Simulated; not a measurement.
# La2Si4Al2, PBE: a self-consistent calculation at fixed positions

Program: an electronic-structure code (development build), plane waves with its own PAW datasets. The cell is strained, with displaced atoms. It was generated, and needn't be a real material.

## Input

Lengths are in Å, energies in eV and positions fractional. Keys for the starting density, mixing and convergence are left out.

```yaml
crystal:
  lattice:
    - [2.06159, 3.556527, -2.2e-05]
    - [-2.055508, 3.553015, -0.000842]
    - [0.002234, -0.00136, 11.220324]
  atoms:
    - { symbol: La, position: [0.012922, 0.002993, 0.189455] }
    - { symbol: La, position: [0.010052, 0.002169, 0.814022] }
    - { symbol: Si, position: [0.334987, 0.338847, 0.992682] }
    - { symbol: Si, position: [0.644582, 0.671496, 0.007003] }
    - { symbol: Si, position: [0.331489, 0.337981, 0.359253] }
    - { symbol: Si, position: [0.669085, 0.666423, 0.641258] }
    - { symbol: Al, position: [0.342319, 0.320983, 0.577896] }
    - { symbol: Al, position: [0.67675, 0.651755, 0.422418] }
kpoints:
  mp_grid: { grid: [5, 5, 2], shift: [0.0, 0.0, 0.5] }
magnetization:
  spin_polarized: false
scf:
  occupations: { method: fermi_dirac }
  lower_state_search: "off"
hamiltonian:
  pseudopotentials: { kind: paw }
  xc: pbe
basis:
  ecutwfc: 420
```

## Result

- Free energy: -16122.3319 eV per cell, -2015.2915 eV per atom (its zero depends on the PAW datasets)
- Energy extrapolated to zero smearing: -16122.2717 eV per cell
- Valence electrons: 44
- k-points at the start of the run: 25
- Spin: not polarised

Electrons near each atom are the smooth valence density's integral over a sphere (radii in Å: La 1.40, Si 1.40, Al 1.40). The spheres may overlap, only waves up to 11 Å⁻¹ are summed, and the values aren't ionic charges.

| Atom | Electrons |
|---|---|
| La 1 | 8.29 |
| La 2 | 8.29 |
| Si 3 | 3.59 |
| Si 4 | 3.59 |
| Si 5 | 3.61 |
| Si 6 | 3.60 |
| Al 7 | 2.29 |
| Al 8 | 2.29 |

Long-wave Fourier components of the smooth valence density, as the integral over the cell of the density times exp(-iG·r), in electrons:

| h k l | d, Å | Re | Im |
|---|---|---|---|
| 0 0 1 | 11.220 | 5.66 | -0.07 |
| 0 0 2 | 5.610 | -4.69 | 0.26 |
| 0 0 3 | 3.740 | -3.70 | 0.34 |
| 1 0 0 | 3.566 | 5.93 | -0.83 |
| 0 1 0 | 3.560 | 6.05 | -0.16 |
| 1 1 0 | 3.555 | 6.32 | -0.97 |
| 1 0 1 | 3.398 | 2.24 | -0.49 |
| 1 0 -1 | 3.398 | 5.07 | -0.35 |
| 0 1 -1 | 3.394 | 5.23 | 0.00 |
| 0 1 1 | 3.393 | 2.60 | 0.07 |
| 1 1 -1 | 3.389 | 2.89 | -0.29 |
| 1 1 1 | 3.389 | 5.26 | -0.46 |
| 1 0 2 | 3.010 | -5.58 | 0.52 |
| 1 0 -2 | 3.009 | -8.33 | 0.15 |

This state isn't known to be the ground state.
